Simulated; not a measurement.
# Sr2N4H8, r2SCAN: a self-consistent calculation at fixed positions

Program: an electronic-structure code (development build), plane waves with its own PAW datasets. The cell is a slab in vacuum. It was generated, and needn't be a real material.

## Input

Lengths are in Å, energies in eV and positions fractional. Keys for the starting density, mixing and convergence are left out.

```yaml
crystal:
  lattice:
    - [6.654586, 0.0, 0.0]
    - [2.23994, -4.963093, 0.0]
    - [0.0, 0.0, 13.887097]
  atoms:
    - { symbol: Sr, position: [0.847055, 0.077801, 0.133341] }
    - { symbol: Sr, position: [0.247623, 0.36841, 0.218955] }
    - { symbol: "N", position: [0.4736, 0.250369, 0.046072] }
    - { symbol: "N", position: [0.861346, 0.566429, 0.136611] }
    - { symbol: "N", position: [0.645422, 0.175433, 0.30806] }
    - { symbol: "N", position: [0.226011, 0.883979, 0.216378] }
    - { symbol: H, position: [0.267798, 0.86189, 0.299871] }
    - { symbol: H, position: [0.72887, 0.978935, 0.330124] }
    - { symbol: H, position: [0.387494, 0.81457, 0.178541] }
    - { symbol: H, position: [0.726806, 0.303573, 0.33018] }
    - { symbol: H, position: [0.84069, 0.580481, 0.054475] }
    - { symbol: H, position: [0.3724, 0.155231, 0.025331] }
    - { symbol: H, position: [0.699938, 0.662458, 0.176351] }
    - { symbol: H, position: [0.368813, 0.476329, 0.025163] }
kpoints:
  mp_grid: { grid: [3, 4, 1], shift: [0.5, 0.0, 0.0] }
magnetization:
  spin_polarized: false
scf:
  occupations: { method: methfessel_paxton, width: 0.0767 }
  lower_state_search: "off"
hamiltonian:
  pseudopotentials: { kind: paw }
  xc: r2scan
basis:
  ecutwfc: 500
```

## Result

- Free energy: -8783.0247 eV per cell, -627.3589 eV per atom (its zero depends on the PAW datasets)
- Energy extrapolated to zero smearing: -8783.0247 eV per cell
- Valence electrons: 48
- k-points at the start of the run: 7
- Spin: not polarised

Electrons near each atom are the smooth valence density's integral over a sphere (radii in Å: Sr 1.40, N 1.02, H 0.66). The spheres may overlap, only waves up to 11 Å⁻¹ are summed, and the values aren't ionic charges.

| Atom | Electrons |
|---|---|
| Sr 1 | 8.04 |
| Sr 2 | 8.01 |
| N 3 | 5.04 |
| N 4 | 5.03 |
| N 5 | 5.13 |
| N 6 | 5.01 |
| H 7 | 0.72 |
| H 8 | 0.95 |
| H 9 | 0.82 |
| H 10 | 0.85 |
| H 11 | 0.76 |
| H 12 | 0.92 |
| H 13 | 0.79 |
| H 14 | 0.74 |

Long-wave Fourier components of the smooth valence density, as its integral over the cell times exp(-iG·r), in electrons:

| h k l | d, Å | Re | Im |
|---|---|---|---|
| 0 0 1 | 13.887 | 17.9 | -36.0 |
| 0 0 2 | 6.944 | -13.6 | -18.1 |
| 1 0 0 | 6.066 | -1.48 | 1.22 |
| 1 0 1 | 5.558 | 0.22 | -0.12 |
| 1 0 -1 | 5.558 | 1.05 | 2.19 |
| 1 1 0 | 4.972 | 1.58 | 11.2 |
| 0 1 0 | 4.963 | 2.73 | -11.7 |
| 1 1 1 | 4.681 | 4.77 | 1.69 |
| 1 1 -1 | 4.681 | -8.36 | 5.74 |
| 0 1 1 | 4.674 | -8.08 | -6.58 |
| 0 1 -1 | 4.674 | 5.98 | -1.29 |
| 0 0 3 | 4.629 | -6.83 | 1.10 |
| 1 0 2 | 4.568 | -2.25 | -1.04 |
| 1 0 -2 | 4.568 | -4.50 | 11.4 |

This state isn't known to be the ground state.
